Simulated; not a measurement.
# Ba8O6Co, a composed functional: a self-consistent calculation at fixed positions

Program: an electronic-structure code (development build), plane waves with its own PAW datasets. The system is an isolated atom, molecule or cluster in a periodic box.

## Input

Lengths are in Å, energies in eV and positions fractional. Keys for the starting density, mixing and convergence are left out.

```yaml
crystal:
  lattice:
    - [16.401881, 0.0, 0.0]
    - [0.0, 16.744545, 0.0]
    - [0.0, 0.0, 16.030797]
  atoms:
    - { symbol: Ba, position: [0.488021992, 0.38556072, 0.678190671] }
    - { symbol: Ba, position: [0.546568078, 0.691908028, 0.542246989] }
    - { symbol: O, position: [0.51929962, 0.535326733, 0.617117849] }
    - { symbol: Ba, position: [0.314528554, 0.495629078, 0.397669682] }
    - { symbol: O, position: [0.393768993, 0.436928586, 0.539016294] }
    - { symbol: Ba, position: [0.35024874, 0.576066847, 0.625601874] }
    - { symbol: O, position: [0.426352477, 0.596655719, 0.469745625] }
    - { symbol: Ba, position: [0.644237367, 0.421255907, 0.368017346] }
    - { symbol: O, position: [0.568822508, 0.397847452, 0.522771525] }
    - { symbol: Ba, position: [0.685471446, 0.502519352, 0.597743668] }
    - { symbol: O, position: [0.601688956, 0.556794512, 0.457037782] }
    - { symbol: Ba, position: [0.453153247, 0.308091972, 0.448998066] }
    - { symbol: O, position: [0.481918968, 0.456569681, 0.37874936] }
    - { symbol: Ba, position: [0.509761103, 0.611462192, 0.321809329] }
    - { symbol: Co, position: [0.498175761, 0.500215879, 0.497345856] }
kpoints:
  mp_grid: { grid: [1, 1, 1], shift: [0.0, 0.0, 0.0] }
magnetization:
  spin_polarized: false
scf:
  occupations: { method: fermi_dirac }
  lower_state_search: "off"
hamiltonian:
  pseudopotentials: { kind: paw }
  xc: { exchange: r2scan, correlation: pbe }
basis:
  ecutwfc: 500
```

## Result

- Free energy: -56256.3049 eV per cell, -3750.4203 eV per atom (its zero depends on the PAW datasets)
- Energy extrapolated to zero smearing: -56256.0325 eV per cell
- Valence electrons: 133
- k-points at the start of the run: 1
- Spin: not polarised

Electrons near each atom are the smooth valence density's integral over a sphere (radii in Å: Ba 1.40, O 0.95, Co 1.39). The spheres may overlap, only waves up to 11 Å⁻¹ are summed, and the values aren't ionic charges.

| Atom | Electrons |
|---|---|
| Ba 1 | 7.30 |
| Ba 2 | 7.30 |
| O 3 | 5.60 |
| Ba 4 | 7.31 |
| O 5 | 5.59 |
| Ba 6 | 7.30 |
| O 7 | 5.61 |
| Ba 8 | 7.31 |
| O 9 | 5.59 |
| Ba 10 | 7.30 |
| O 11 | 5.61 |
| Ba 12 | 7.32 |
| O 13 | 5.61 |
| Ba 14 | 7.32 |
| Co 15 | 16.77 |

Long-wave Fourier components of the smooth valence density, as its integral over the cell times exp(-iG·r), in electrons:

| h k l | d, Å | Re | Im |
|---|---|---|---|
| 0 1 0 | 16.744 | -106 | -1.02 |
| 1 0 0 | 16.402 | -105 | -0.77 |
| 0 0 1 | 16.031 | -104 | -1.80 |
| 1 1 0 | 11.717 | 83.3 | 1.70 |
| 1 -1 0 | 11.717 | 81.9 | -0.22 |
| 0 1 1 | 11.580 | 83.1 | 1.89 |
| 0 1 -1 | 11.580 | 83.6 | -0.86 |
| 1 0 1 | 11.464 | 83.2 | 2.29 |
| 1 0 -1 | 11.464 | 82.6 | -1.00 |
| 1 1 1 | 9.460 | -66.6 | -2.48 |
| 1 1 -1 | 9.460 | -63.1 | 0.18 |
| 1 -1 1 | 9.460 | -63.7 | -1.30 |
| 1 -1 -1 | 9.460 | -67.8 | 1.11 |
| 0 2 0 | 8.372 | 55.2 | 1.43 |

This state isn't known to be the ground state.
